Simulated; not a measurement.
# NaRhRb2F6, r2SCAN: a self-consistent calculation at fixed positions

Program: an electronic-structure code (development build), plane waves with its own PAW datasets. The cell is strained, with displaced atoms. It was generated, and needn't be a real material.

## Input

Lengths are in Å, energies in eV and positions fractional. Keys for the starting density, mixing and convergence are left out.

```yaml
crystal:
  lattice:
    - [0.005837, 4.25258, 4.246223]
    - [4.257705, 0.0041, 4.247959]
    - [4.264052, 4.260663, -0.002247]
  atoms:
    - { symbol: Na, position: [0.537034, 0.485679, 0.485949] }
    - { symbol: Rh, position: [0.967256, 0.993328, 0.034676] }
    - { symbol: Rb, position: [0.255637, 0.227741, 0.207634] }
    - { symbol: Rb, position: [0.76534, 0.78097, 0.711497] }
    - { symbol: F, position: [0.776988, 0.249355, 0.241193] }
    - { symbol: F, position: [0.214844, 0.750196, 0.261001] }
    - { symbol: F, position: [0.224879, 0.774223, 0.758904] }
    - { symbol: F, position: [0.758171, 0.249386, 0.777931] }
    - { symbol: F, position: [0.24138, 0.242441, 0.748789] }
    - { symbol: F, position: [0.756263, 0.789576, 0.232596] }
kpoints:
  mp_grid: { grid: [4, 4, 4], shift: [0.5, 0.5, 0.0] }
magnetization:
  spin_polarized: false
scf:
  occupations: { method: fermi_dirac }
  lower_state_search: "off"
hamiltonian:
  pseudopotentials: { kind: paw }
  xc: r2scan
basis:
  ecutwfc: 500
```

## Result

- Free energy: -19326.2048 eV per cell, -1932.6205 eV per atom (its zero depends on the PAW datasets)
- Energy extrapolated to zero smearing: -19326.2047 eV per cell
- Valence electrons: 86
- k-points at the start of the run: 32
- Spin: not polarised

Electrons near each atom are the smooth valence density's integral over a sphere (radii in Å: Na 1.40, Rh 1.40, Rb 1.40, F 0.96). The spheres may overlap, only waves up to 11 Å⁻¹ are summed, and the values aren't ionic charges.

| Atom | Electrons |
|---|---|
| Na 1 | 8.53 |
| Rh 2 | 16.72 |
| Rb 3 | 7.48 |
| Rb 4 | 7.48 |
| F 5 | 6.75 |
| F 6 | 6.73 |
| F 7 | 6.70 |
| F 8 | 6.74 |
| F 9 | 6.70 |
| F 10 | 6.86 |

Long-wave Fourier components of the smooth valence density, as its integral over the cell times exp(-iG·r), in electrons:

| h k l | d, Å | Re | Im |
|---|---|---|---|
| 0 0 1 | 4.918 | 7.95 | -3.53 |
| 1 1 1 | 4.915 | 7.31 | 0.19 |
| 0 1 0 | 4.908 | 11.1 | -0.52 |
| 1 0 0 | 4.906 | 10.8 | 4.55 |
| 0 1 1 | 4.258 | 21.4 | -4.67 |
| 1 0 1 | 4.255 | 21.6 | -2.21 |
| 1 1 0 | 4.248 | 21.2 | 4.42 |
| 1 1 2 | 3.014 | 13.9 | 4.41 |
| 0 1 -1 | 3.008 | 14.2 | -0.02 |
| 1 0 -1 | 3.008 | 12.8 | 2.49 |
| 1 2 1 | 3.007 | 14.3 | 4.79 |
| 1 -1 0 | 3.005 | 14.3 | -1.19 |
| 2 1 1 | 3.005 | 14.2 | 0.18 |
| 0 1 2 | 2.569 | -0.02 | -5.87 |

This state isn't known to be the ground state.
